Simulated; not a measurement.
# SnTiNi, PBE: a self-consistent calculation at fixed positions

Program: an electronic-structure code (development build), plane waves with its own PAW datasets. The cell is a crystal's, with a point defect. It was generated, and needn't be a real material.

## Input

Lengths are in Å, energies in eV and positions fractional. Keys for the starting density, mixing and convergence are left out.

```yaml
crystal:
  lattice:
    - [-0.002979, 3.016808, 3.020084]
    - [3.019564, -0.003557, 3.020662]
    - [3.015757, 3.013579, 0.00025]
  atoms:
    - { symbol: Sn, position: [0.503173, 0.49784, 0.453701] }
    - { symbol: Ti, position: [0.029311, 0.990413, 0.019634] }
    - { symbol: Ni, position: [0.330947, 0.220327, 0.174684] }
kpoints:
  mp_grid: { grid: [5, 5, 5], shift: [0.5, 0.5, 0.0] }
magnetization:
  spin_polarized: false
scf:
  occupations: { method: fermi_dirac }
  lower_state_search: "off"
hamiltonian:
  pseudopotentials: { kind: paw }
  xc: pbe
basis:
  ecutwfc: 420
```

## Result

- Free energy: -14364.6374 eV per cell, -4788.2125 eV per atom (its zero depends on the PAW datasets)
- Energy extrapolated to zero smearing: -14364.6308 eV per cell
- Valence electrons: 44
- k-points at the start of the run: 63
- Spin: not polarised

Electrons near each atom are the smooth valence density's integral over a sphere (radii in Å: Sn 1.40, Ti 1.40, Ni 1.38). The spheres may overlap, only waves up to 11 Å⁻¹ are summed, and the values aren't ionic charges.

| Atom | Electrons |
|---|---|
| Sn 1 | 12.51 |
| Ti 2 | 10.84 |
| Ni 3 | 17.98 |

Long-wave Fourier components of the smooth valence density, as its integral over the cell times exp(-iG·r), in electrons:

| h k l | d, Å | Re | Im |
|---|---|---|---|
| 0 1 0 | 3.489 | 1.58 | -14.0 |
| 1 0 0 | 3.488 | -8.37 | -14.0 |
| 1 1 1 | 3.483 | -3.22 | 9.79 |
| 0 0 1 | 3.483 | 5.90 | -16.6 |
| 1 1 0 | 3.020 | 2.47 | 3.38 |
| 0 1 1 | 3.019 | 4.29 | -6.42 |
| 1 0 1 | 3.017 | 1.15 | 0.46 |
| 1 -1 0 | 2.136 | 19.1 | -8.48 |
| 1 2 1 | 2.135 | 20.9 | 4.33 |
| 1 0 -1 | 2.135 | 16.7 | -11.2 |
| 0 1 -1 | 2.135 | 21.1 | -3.69 |
| 2 1 1 | 2.134 | 20.4 | -4.51 |
| 1 1 2 | 2.132 | 18.5 | 7.58 |
| 0 2 1 | 1.822 | -7.26 | 4.84 |

This state isn't known to be the ground state.
